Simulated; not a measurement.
# Cs2Gd2S4, PBE +U: a self-consistent calculation at fixed positions

Program: an electronic-structure code (development build), plane waves with its own PAW datasets. The cell matches entry 4004081 of the Crystallography Open Database, at 0.990 times its volume per atom.

## Input

Lengths are in Å, energies in eV and positions fractional. Keys for the starting density, mixing and convergence are left out.

```yaml
crystal:
  lattice:
    - [2.05155104, 1.18445875, 7.98608264]
    - [-4.10310209, 2.36891751, 15.97216528]
    - [0.0, -2.36892747, 7.98608264]
  atoms:
    - { symbol: Cs, position: [0.0, 0.0, 0.0] }
    - { symbol: Cs, position: [0.0, 0.5, 0.0] }
    - { symbol: Gd, position: [0.5, 0.25, 0.5], spin: 7.0 }
    - { symbol: Gd, position: [0.5, 0.75, 0.5], spin: -7.0 }
    - { symbol: S, position: [0.2336, 0.1168, 0.2336] }
    - { symbol: S, position: [0.2336, 0.6168, 0.2336] }
    - { symbol: S, position: [0.7664, 0.3832, 0.7664] }
    - { symbol: S, position: [0.7664, 0.8832, 0.7664] }
kpoints:
  mp_grid: { grid: [5, 3, 5], shift: [0.5, 0.0, 0.5] }
magnetization:
  spin_polarized: true
scf:
  occupations: { method: fermi_dirac }
hamiltonian:
  pseudopotentials: { kind: paw }
  xc: pbe
  hubbard:
    projectors: all-electron-ortho-atomic
    sites: [{ species: Gd, l: f, u_eff: 4.45 }]
basis:
  ecutwfc: 420
```

## Result

- Free energy: -33628.3412 eV per cell, -4203.5427 eV per atom (its zero depends on the PAW datasets)
- Energy extrapolated to zero smearing: -33628.3412 eV per cell
- Valence electrons: 78
- k-points at the start of the run: 24
- Spin: collinear
- Total spin moment of the cell: about 0.0 μB

Electrons near each atom are the smooth valence density's integral over a sphere (radii in Å: Cs 1.40, Gd 1.40, S 1.32). The spheres may overlap, only waves up to 11 Å⁻¹ are summed, and the values aren't ionic charges. The spin moments are the program's own, from other spheres that don't overlap.

| Atom | Electrons | Spin moment, μB |
|---|---|---|
| Cs 1 | 6.73 | 0.00 |
| Cs 2 | 6.73 | 0.00 |
| Gd 3 | 15.56 | 6.99 |
| Gd 4 | 15.56 | -6.99 |
| S 5 | 5.36 | -0.01 |
| S 6 | 5.36 | 0.01 |
| S 7 | 5.36 | -0.01 |
| S 8 | 5.36 | 0.01 |

Long-wave Fourier components of the smooth valence density, as its integral over the cell times exp(-iG·r), in electrons:

| h k l | d, Å | Re | Im |
|---|---|---|---|
| 1 2 1 | 7.986 | -24.2 | 0.00 |
| 2 4 2 | 3.993 | 21.7 | 0.00 |
| 0 2 0 | 3.515 | -13.9 | 0.00 |
| 0 0 1 | 3.515 | -13.9 | 0.00 |
| 1 0 0 | 3.515 | -13.9 | 0.00 |
| 1 0 1 | 3.407 | 17.5 | 0.00 |
| 1 2 0 | 3.407 | 17.5 | 0.00 |
| 0 2 1 | 3.407 | 17.5 | 0.00 |
| 1 4 1 | 3.056 | 37.5 | 0.00 |
| 1 2 2 | 3.056 | 37.5 | 0.00 |
| 2 2 1 | 3.056 | 37.5 | 0.00 |
| 2 2 2 | 2.854 | -9.64 | 0.00 |
| 1 4 2 | 2.854 | -9.64 | 0.00 |
| 2 4 1 | 2.854 | -9.64 | 0.00 |

This state isn't known to be the ground state.
